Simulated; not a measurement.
# Mg2Tb2Cd2Te6, PBE: a self-consistent calculation at fixed positions

Program: an electronic-structure code (development build), plane waves with its own PAW datasets. The cell is a known structure type with other elements put in, then strained and with its atoms displaced. It was generated, and needn't be a real material.

## Input

Lengths are in Å, energies in eV and positions fractional. Keys for the starting density, mixing and convergence are left out.

```yaml
crystal:
  lattice:
    - [4.38372, 0.055016, 0.0176]
    - [2.089192, -8.029272, 0.07541]
    - [-0.046119, 0.093533, -10.993928]
  atoms:
    - { symbol: Mg, position: [0.743396, 0.504843, 0.252017] }
    - { symbol: Mg, position: [0.240877, 0.491362, 0.743316] }
    - { symbol: Tb, position: [0.997992, 0.998127, 0.502447] }
    - { symbol: Tb, position: [0.0005, 0.993978, 0.998501] }
    - { symbol: Cd, position: [0.454424, 0.072883, 0.247106] }
    - { symbol: Cd, position: [0.531885, 0.91424, 0.745447] }
    - { symbol: Te, position: [0.364525, 0.254416, 0.454489] }
    - { symbol: Te, position: [0.631542, 0.738105, 0.952991] }
    - { symbol: Te, position: [0.630381, 0.75013, 0.536832] }
    - { symbol: Te, position: [0.374647, 0.254202, 0.062682] }
    - { symbol: Te, position: [0.063871, 0.882914, 0.244287] }
    - { symbol: Te, position: [0.943205, 0.118277, 0.74734] }
kpoints:
  mp_grid: { grid: [4, 3, 2], shift: [0.5, 0.0, 0.5] }
magnetization:
  spin_polarized: false
scf:
  occupations: { method: fermi_dirac }
  lower_state_search: "off"
hamiltonian:
  pseudopotentials: { kind: paw }
  xc: pbe
basis:
  ecutwfc: 420
```

## Result

- Free energy: -82119.5835 eV per cell, -6843.2986 eV per atom (its zero depends on the PAW datasets)
- Energy extrapolated to zero smearing: -82118.6998 eV per cell
- Valence electrons: 194
- k-points at the start of the run: 12
- Spin: not polarised

Electrons near each atom are the smooth valence density's integral over a sphere (radii in Å: Mg 1.40, Tb 1.40, Cd 1.40, Te 1.40). The spheres may overlap, only waves up to 11 Å⁻¹ are summed, and the values aren't ionic charges.

| Atom | Electrons |
|---|---|
| Mg 1 | 8.51 |
| Mg 2 | 8.53 |
| Tb 3 | 16.98 |
| Tb 4 | 16.95 |
| Cd 5 | 19.05 |
| Cd 6 | 18.93 |
| Te 7 | 14.17 |
| Te 8 | 14.17 |
| Te 9 | 14.21 |
| Te 10 | 14.22 |
| Te 11 | 14.31 |
| Te 12 | 14.28 |

Long-wave Fourier components of the smooth valence density, as its integral over the cell times exp(-iG·r), in electrons:

| h k l | d, Å | Re | Im |
|---|---|---|---|
| 0 0 1 | 10.992 | -1.24 | -1.78 |
| 0 1 0 | 8.054 | 69.0 | 1.85 |
| 0 1 -1 | 6.550 | 13.9 | 1.18 |
| 0 1 1 | 6.445 | -14.7 | 0.38 |
| 0 0 2 | 5.496 | -2.84 | -4.50 |
| 0 1 -2 | 4.576 | 0.24 | 4.58 |
| 0 1 2 | 4.505 | -5.64 | -0.45 |
| 1 0 0 | 4.256 | -12.7 | -1.65 |
| 1 1 0 | 4.202 | -14.6 | -2.45 |
| 0 2 0 | 4.027 | 16.2 | 2.69 |
| 1 0 -1 | 3.974 | 11.0 | -1.88 |
| 1 0 1 | 3.964 | -10.3 | 2.47 |
| 1 1 -1 | 3.942 | -8.39 | -0.93 |
| 1 1 1 | 3.909 | 12.0 | 1.15 |

This state isn't known to be the ground state.
